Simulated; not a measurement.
# Th6Ga4, a composed functional: a self-consistent calculation at fixed positions

Program: an electronic-structure code (development build), plane waves with its own PAW datasets. The cell is strained, with displaced atoms. It was generated, and needn't be a real material.

## Input

Lengths are in Å, energies in eV and positions fractional. Keys for the starting density, mixing and convergence are left out.

```yaml
crystal:
  lattice:
    - [8.047665, -0.005226, -0.029229]
    - [-0.005226, 8.269231, -0.081429]
    - [-0.015433, -0.042995, 4.392613]
  atoms:
    - { symbol: Th, position: [0.003842, 0.984398, 0.977918] }
    - { symbol: Th, position: [0.5168, 0.470809, 0.004064] }
    - { symbol: Ga, position: [0.368446, 0.899824, 0.045218] }
    - { symbol: Ga, position: [0.077219, 0.351412, 0.016077] }
    - { symbol: Ga, position: [0.654259, 0.117766, 0.993092] }
    - { symbol: Ga, position: [0.929465, 0.590848, 0.011781] }
    - { symbol: Th, position: [0.181369, 0.658145, 0.51216] }
    - { symbol: Th, position: [0.308507, 0.183277, 0.517388] }
    - { symbol: Th, position: [0.831012, 0.330426, 0.559344] }
    - { symbol: Th, position: [0.677709, 0.839044, 0.495555] }
kpoints:
  mp_grid: { grid: [3, 2, 4], shift: [0.5, 0.0, 0.0] }
magnetization:
  spin_polarized: false
scf:
  occupations: { method: fermi_dirac }
  lower_state_search: "off"
hamiltonian:
  pseudopotentials: { kind: paw }
  xc:
    exchange: { pbe: { weight: 1.0, kappa: 0.617, mu: 0.1722 } }
    correlation: pbe
basis:
  ecutwfc: 420
```

## Result

- Free energy: -93832.0620 eV per cell, -9383.2062 eV per atom (its zero depends on the PAW datasets)
- Energy extrapolated to zero smearing: -93831.8375 eV per cell
- Valence electrons: 124
- k-points at the start of the run: 14
- Spin: not polarised

Electrons near each atom are the smooth valence density's integral over a sphere (radii in Å: Th 1.40, Ga 1.40). The spheres may overlap, only waves up to 11 Å⁻¹ are summed, and the values aren't ionic charges.

| Atom | Electrons |
|---|---|
| Th 1 | 8.55 |
| Th 2 | 8.51 |
| Ga 3 | 11.99 |
| Ga 4 | 12.32 |
| Ga 5 | 12.11 |
| Ga 6 | 12.24 |
| Th 7 | 8.46 |
| Th 8 | 8.47 |
| Th 9 | 8.57 |
| Th 10 | 8.43 |

Long-wave Fourier components of the smooth valence density, as its integral over the cell times exp(-iG·r), in electrons:

| h k l | d, Å | Re | Im |
|---|---|---|---|
| 0 1 0 | 8.268 | 0.56 | -6.25 |
| 1 0 0 | 8.047 | 7.87 | 0.76 |
| 1 -1 0 | 5.771 | -20.4 | 0.95 |
| 1 1 0 | 5.763 | -12.6 | -1.88 |
| 0 0 1 | 4.392 | 29.7 | -0.12 |
| 0 2 0 | 4.134 | 4.73 | 4.14 |
| 2 0 0 | 4.024 | 4.50 | -1.55 |
| 0 1 -1 | 3.911 | -2.45 | -3.13 |
| 1 0 -1 | 3.867 | 8.78 | -0.10 |
| 0 1 1 | 3.848 | 5.01 | -4.97 |
| 1 0 1 | 3.844 | 2.02 | 4.12 |
| 1 -2 0 | 3.679 | -8.25 | 4.83 |
| 1 2 0 | 3.675 | 5.99 | 0.79 |
| 2 -1 0 | 3.620 | -2.74 | -1.21 |

This state isn't known to be the ground state.
